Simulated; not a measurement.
# O6Li6Te, PBE: a self-consistent calculation at fixed positions

Program: an electronic-structure code (development build), plane waves with its own PAW datasets. The cell matches entry 1536623 of the Crystallography Open Database, at 0.998 times its volume per atom.

## Input

Lengths are in Å, energies in eV and positions fractional. Keys for the starting density, mixing and convergence are left out.

```yaml
crystal:
  lattice:
    - [3.957099, 2.284634, 2.319799]
    - [-3.957099, 2.284634, 2.319799]
    - [0.0, -4.569268, 2.319799]
  atoms:
    - { symbol: O, position: [0.9366, 0.2212, 0.3198] }
    - { symbol: O, position: [0.3198, 0.9366, 0.2212] }
    - { symbol: O, position: [0.2212, 0.3198, 0.9366] }
    - { symbol: O, position: [0.0634, 0.7788, 0.6802] }
    - { symbol: O, position: [0.6802, 0.0634, 0.7788] }
    - { symbol: O, position: [0.7788, 0.6802, 0.0634] }
    - { symbol: Li, position: [0.5912, 0.2941, 0.0876] }
    - { symbol: Li, position: [0.0876, 0.5912, 0.2941] }
    - { symbol: Li, position: [0.2941, 0.0876, 0.5912] }
    - { symbol: Li, position: [0.4088, 0.7059, 0.9124] }
    - { symbol: Li, position: [0.9124, 0.4088, 0.7059] }
    - { symbol: Li, position: [0.7059, 0.9124, 0.4088] }
    - { symbol: Te, position: [0.0, 0.0, 0.0] }
kpoints:
  mp_grid: { grid: [4, 4, 4], shift: [0.0, 0.0, 0.0] }
magnetization:
  spin_polarized: false
scf:
  occupations: { method: fermi_dirac }
  lower_state_search: "off"
hamiltonian:
  pseudopotentials: { kind: paw }
  xc: pbe
basis:
  ecutwfc: 420
```

## Result

- Free energy: -11621.2088 eV per cell, -893.9391 eV per atom (its zero depends on the PAW datasets)
- Energy extrapolated to zero smearing: -11621.2088 eV per cell
- Valence electrons: 70
- k-points at the start of the run: 14
- Spin: not polarised

Electrons near each atom are the smooth valence density's integral over a sphere (radii in Å: O 0.95, Li 1.40, Te 1.40). The spheres may overlap, only waves up to 11 Å⁻¹ are summed, and the values aren't ionic charges.

| Atom | Electrons |
|---|---|
| O 1 | 5.78 |
| O 2 | 5.78 |
| O 3 | 5.78 |
| O 4 | 5.78 |
| O 5 | 5.78 |
| O 6 | 5.78 |
| Li 7 | 3.56 |
| Li 8 | 3.56 |
| Li 9 | 3.56 |
| Li 10 | 3.56 |
| Li 11 | 3.56 |
| Li 12 | 3.56 |
| Te 13 | 15.44 |

Long-wave Fourier components of the smooth valence density, as its integral over the cell times exp(-iG·r), in electrons:

| h k l | d, Å | Re | Im |
|---|---|---|---|
| 0 0 1 | 4.883 | 18.7 | 0.00 |
| 0 1 0 | 4.883 | 18.7 | 0.00 |
| 1 0 0 | 4.883 | 18.7 | 0.00 |
| 0 1 -1 | 3.957 | 5.04 | 0.00 |
| 1 0 -1 | 3.957 | 5.04 | 0.00 |
| 1 -1 0 | 3.957 | 5.04 | 0.00 |
| 0 1 1 | 3.103 | 3.34 | 0.00 |
| 1 0 1 | 3.103 | 3.34 | 0.00 |
| 1 1 0 | 3.103 | 3.34 | 0.00 |
| 1 1 -1 | 3.074 | 15.1 | 0.00 |
| 1 -1 1 | 3.074 | 15.1 | 0.00 |
| 1 -1 -1 | 3.074 | 15.1 | 0.00 |
| 0 0 2 | 2.442 | 0.78 | 0.00 |
| 0 2 0 | 2.442 | 0.78 | 0.00 |

This state isn't known to be the ground state.
